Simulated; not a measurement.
# Ti2Pr2Ge2, PBE: a self-consistent calculation at fixed positions

Program: an electronic-structure code (development build), plane waves with its own PAW datasets. The cell is strained, with displaced atoms. It was generated, and needn't be a real material.

## Input

Lengths are in Å, energies in eV and positions fractional. Keys for the starting density, mixing and convergence are left out.

```yaml
crystal:
  lattice:
    - [4.163136, -0.014756, -0.007009]
    - [-0.014756, 4.176638, 0.090951]
    - [-0.013401, 0.173905, 7.845724]
  atoms:
    - { symbol: Ti, position: [0.762668, 0.256753, 0.013275] }
    - { symbol: Ti, position: [0.265665, 0.72004, 0.013824] }
    - { symbol: Pr, position: [0.222954, 0.271316, 0.644699] }
    - { symbol: Pr, position: [0.770923, 0.73835, 0.352551] }
    - { symbol: Ge, position: [0.275725, 0.213495, 0.226928] }
    - { symbol: Ge, position: [0.755976, 0.77303, 0.781391] }
kpoints:
  mp_grid: { grid: [4, 4, 3], shift: [0.5, 0.5, 0.5] }
magnetization:
  spin_polarized: false
scf:
  occupations: { method: fermi_dirac }
  lower_state_search: "off"
hamiltonian:
  pseudopotentials: { kind: paw }
  xc: pbe
basis:
  ecutwfc: 420
```

## Result

- Free energy: -27460.9216 eV per cell, -4576.8203 eV per atom (its zero depends on the PAW datasets)
- Energy extrapolated to zero smearing: -27460.4401 eV per cell
- Valence electrons: 78
- k-points at the start of the run: 24
- Spin: not polarised

Electrons near each atom are the smooth valence density's integral over a sphere (radii in Å: Ti 1.40, Pr 1.40, Ge 1.40). The spheres may overlap, only waves up to 11 Å⁻¹ are summed, and the values aren't ionic charges.

| Atom | Electrons |
|---|---|
| Ti 1 | 10.88 |
| Ti 2 | 10.87 |
| Pr 3 | 10.41 |
| Pr 4 | 10.46 |
| Ge 5 | 13.18 |
| Ge 6 | 13.07 |

Long-wave Fourier components of the smooth valence density, as its integral over the cell times exp(-iG·r), in electrons:

| h k l | d, Å | Re | Im |
|---|---|---|---|
| 0 0 1 | 7.840 | 12.8 | -2.12 |
| 0 1 0 | 4.173 | 0.50 | 0.10 |
| 1 0 0 | 4.163 | 0.86 | 0.23 |
| 0 0 2 | 3.920 | -7.79 | -1.96 |
| 0 1 1 | 3.753 | -9.89 | -0.59 |
| 1 0 -1 | 3.682 | 8.23 | -1.69 |
| 1 0 1 | 3.672 | -11.5 | 3.02 |
| 0 1 -1 | 3.619 | 9.15 | 1.57 |
| 1 -1 0 | 2.958 | 15.0 | 0.16 |
| 1 1 0 | 2.937 | -15.6 | 0.99 |
| 0 1 2 | 2.922 | -21.2 | 0.39 |
| 1 0 -2 | 2.858 | 16.7 | -0.33 |
| 1 0 2 | 2.849 | -15.5 | 0.43 |
| 1 -1 -1 | 2.798 | -9.85 | 0.03 |

This state isn't known to be the ground state.
